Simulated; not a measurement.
# S2RuSc, PBE: a self-consistent calculation at fixed positions

Program: an electronic-structure code (development build), plane waves with its own PAW datasets. The cell is a known structure type with other elements put in, then strained and with its atoms displaced. It was generated, and needn't be a real material.

## Input

Lengths are in Å, energies in eV and positions fractional. Keys for the starting density, mixing and convergence are left out.

```yaml
crystal:
  lattice:
    - [1.832093, 3.19509, 0.000989]
    - [-1.862975, 3.212919, -0.021988]
    - [0.037531, -0.019803, 5.996761]
  atoms:
    - { symbol: S, position: [0.306543, 0.378635, 0.786833] }
    - { symbol: S, position: [0.621828, 0.736526, 0.26175] }
    - { symbol: Ru, position: [0.349536, 0.312971, 0.386982] }
    - { symbol: Sc, position: [0.007382, 0.042415, 0.024847] }
kpoints:
  mp_grid: { grid: [6, 6, 3], shift: [0.5, 0.0, 0.5] }
magnetization:
  spin_polarized: false
scf:
  occupations: { method: fermi_dirac }
  lower_state_search: "off"
hamiltonian:
  pseudopotentials: { kind: paw }
  xc: pbe
basis:
  ecutwfc: 420
```

## Result

- Free energy: -9822.0067 eV per cell, -2455.5017 eV per atom (its zero depends on the PAW datasets)
- Energy extrapolated to zero smearing: -9821.9708 eV per cell
- Valence electrons: 39
- k-points at the start of the run: 54
- Spin: not polarised

Electrons near each atom are the smooth valence density's integral over a sphere (radii in Å: S 1.32, Ru 1.40, Sc 1.40). The spheres may overlap, only waves up to 11 Å⁻¹ are summed, and the values aren't ionic charges.

| Atom | Electrons |
|---|---|
| S 1 | 5.46 |
| S 2 | 6.14 |
| Ru 3 | 15.58 |
| Sc 4 | 9.78 |

Long-wave Fourier components of the smooth valence density, as its integral over the cell times exp(-iG·r), in electrons:

| h k l | d, Å | Re | Im |
|---|---|---|---|
| 0 0 1 | 5.996 | -0.60 | -10.5 |
| 0 1 0 | 3.214 | 0.16 | -10.4 |
| 1 1 0 | 3.204 | -2.02 | 7.07 |
| 1 0 0 | 3.188 | -2.44 | -9.30 |
| 0 0 2 | 2.998 | 2.41 | 9.14 |
| 0 1 -1 | 2.850 | 9.89 | 4.41 |
| 1 1 -1 | 2.833 | 8.26 | -9.87 |
| 1 0 1 | 2.823 | 8.72 | 8.09 |
| 1 1 1 | 2.818 | 10.0 | -4.24 |
| 0 1 1 | 2.816 | 5.97 | 4.15 |
| 1 0 -1 | 2.806 | 11.0 | 1.16 |
| 0 1 -2 | 2.208 | -1.32 | 1.84 |
| 1 1 -2 | 2.196 | 11.4 | 4.59 |
| 1 0 2 | 2.192 | 10.8 | -6.42 |

This state isn't known to be the ground state.
